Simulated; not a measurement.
# Cs3GaSn6, PBE: a self-consistent calculation at fixed positions

Program: an electronic-structure code (development build), plane waves with its own PAW datasets. The cell is a known structure type with other elements put in, at an estimated volume. It was generated, and needn't be a real material.

## Input

Lengths are in Å, energies in eV and positions fractional. Keys for the starting density, mixing and convergence are left out.

```yaml
crystal:
  lattice:
    - [0.0, 5.258417, 5.258417]
    - [5.258417, 0.0, 5.258417]
    - [5.258417, 5.258417, 0.0]
  atoms:
    - { symbol: Cs, position: [0.75, 0.75, 0.75] }
    - { symbol: Cs, position: [0.25, 0.25, 0.25] }
    - { symbol: Cs, position: [0.0, 0.0, 0.0] }
    - { symbol: Ga, position: [0.5, 0.5, 0.5] }
    - { symbol: Sn, position: [0.3067, 0.6933, 0.6933] }
    - { symbol: Sn, position: [0.6933, 0.3067, 0.6933] }
    - { symbol: Sn, position: [0.6933, 0.3067, 0.3067] }
    - { symbol: Sn, position: [0.3067, 0.6933, 0.3067] }
    - { symbol: Sn, position: [0.6933, 0.6933, 0.3067] }
    - { symbol: Sn, position: [0.3067, 0.3067, 0.6933] }
kpoints:
  mp_grid: { grid: [3, 3, 3], shift: [0.0, 0.0, 0.0] }
magnetization:
  spin_polarized: false
scf:
  occupations: { method: fermi_dirac, width: 0.0198 }
  lower_state_search: "off"
hamiltonian:
  pseudopotentials: { kind: paw }
  xc: pbe
basis:
  ecutwfc: 420
```

## Result

- Free energy: -56918.6177 eV per cell, -5691.8618 eV per atom (its zero depends on the PAW datasets)
- Energy extrapolated to zero smearing: -56918.6134 eV per cell
- Valence electrons: 124
- k-points at the start of the run: 4
- Spin: not polarised

Electrons near each atom are the smooth valence density's integral over a sphere (radii in Å: Cs 1.40, Ga 1.40, Sn 1.40). The spheres may overlap, only waves up to 11 Å⁻¹ are summed, and the values aren't ionic charges.

| Atom | Electrons |
|---|---|
| Cs 1 | 6.72 |
| Cs 2 | 6.72 |
| Cs 3 | 6.84 |
| Ga 4 | 15.92 |
| Sn 5 | 12.85 |
| Sn 6 | 12.85 |
| Sn 7 | 12.85 |
| Sn 8 | 12.85 |
| Sn 9 | 12.85 |
| Sn 10 | 12.85 |

Long-wave Fourier components of the smooth valence density, as its integral over the cell times exp(-iG·r), in electrons:

| h k l | d, Å | Re | Im |
|---|---|---|---|
| 0 0 1 | 6.072 | -30.0 | 0.00 |
| 0 1 0 | 6.072 | -30.0 | 0.00 |
| 1 0 0 | 6.072 | -30.0 | 0.00 |
| 1 1 1 | 6.072 | -30.0 | 0.00 |
| 0 1 1 | 5.258 | 33.7 | 0.00 |
| 1 0 1 | 5.258 | 33.7 | 0.00 |
| 1 1 0 | 5.258 | 33.7 | 0.00 |
| 0 1 -1 | 3.718 | 12.9 | 0.00 |
| 1 0 -1 | 3.718 | 12.9 | 0.00 |
| 1 1 2 | 3.718 | 12.9 | 0.00 |
| 1 2 1 | 3.718 | 12.9 | 0.00 |
| 1 -1 0 | 3.718 | 12.9 | 0.00 |
| 2 1 1 | 3.718 | 12.9 | 0.00 |
| 1 1 -1 | 3.171 | -3.08 | 0.00 |

This state isn't known to be the ground state.
